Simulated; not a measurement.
# SrTe, a composed functional: a self-consistent calculation at fixed positions

Program: an electronic-structure code (development build), plane waves with its own PAW datasets. The cell is a known structure type with other elements put in, at an estimated volume. It was generated, and needn't be a real material.

## Input

Lengths are in Å, energies in eV and positions fractional. Keys for the starting density, mixing and convergence are left out.

```yaml
crystal:
  lattice:
    - [0.0, 3.391954, 3.391954]
    - [3.391954, 0.0, 3.391954]
    - [3.391954, 3.391954, 0.0]
  atoms:
    - { symbol: Sr, position: [0.0, 0.0, 0.0] }
    - { symbol: Te, position: [0.5, 0.5, 0.5] }
kpoints:
  mp_grid: { grid: [3, 3, 3], shift: [0, 0, 0] }
magnetization:
  spin_polarized: false
scf:
  occupations: { method: fermi_dirac }
hamiltonian:
  pseudopotentials: { kind: paw }
  xc: { exchange: pbe, correlation: pbe, exx: { coeff: 0.271 } }
basis:
  ecutwfc: 420
```

## Result

The hybrid ran on the mesh above. Its free energy and density were then corrected to a 5×5×5 mesh, by adding the change that a PBE run showed between the two meshes.

- Free energy: -10534.5125 eV per cell, -5267.2563 eV per atom (its zero depends on the PAW datasets)
- Valence electrons: 26
- k-points at the start of the run: 4
- Spin: not polarised

Electrons near each atom are the smooth valence density's integral over a sphere (radii in Å: Sr 1.40, Te 1.40). The spheres may overlap, only waves up to 11 Å⁻¹ are summed, and the values aren't ionic charges.

| Atom | Electrons |
|---|---|
| Sr 1 | 7.95 |
| Te 2 | 14.21 |

Long-wave Fourier components of the smooth valence density, as its integral over the cell times exp(-iG·r), in electrons:

| h k l | d, Å | Re | Im |
|---|---|---|---|
| 0 0 1 | 3.917 | -5.60 | 0.00 |
| 0 1 0 | 3.917 | -5.60 | 0.00 |
| 1 0 0 | 3.917 | -5.60 | 0.00 |
| 1 1 1 | 3.917 | -5.60 | 0.00 |
| 0 1 1 | 3.392 | 15.7 | 0.00 |
| 1 0 1 | 3.392 | 15.7 | 0.00 |
| 1 1 0 | 3.392 | 15.7 | 0.00 |
| 0 1 -1 | 2.398 | 10.8 | 0.00 |
| 1 0 -1 | 2.398 | 10.8 | 0.00 |
| 1 1 2 | 2.398 | 10.8 | 0.00 |
| 1 2 1 | 2.398 | 10.8 | 0.00 |
| 1 -1 0 | 2.398 | 10.8 | 0.00 |
| 2 1 1 | 2.398 | 10.8 | 0.00 |
| 0 1 2 | 2.045 | -3.59 | 0.00 |

This state isn't known to be the ground state.
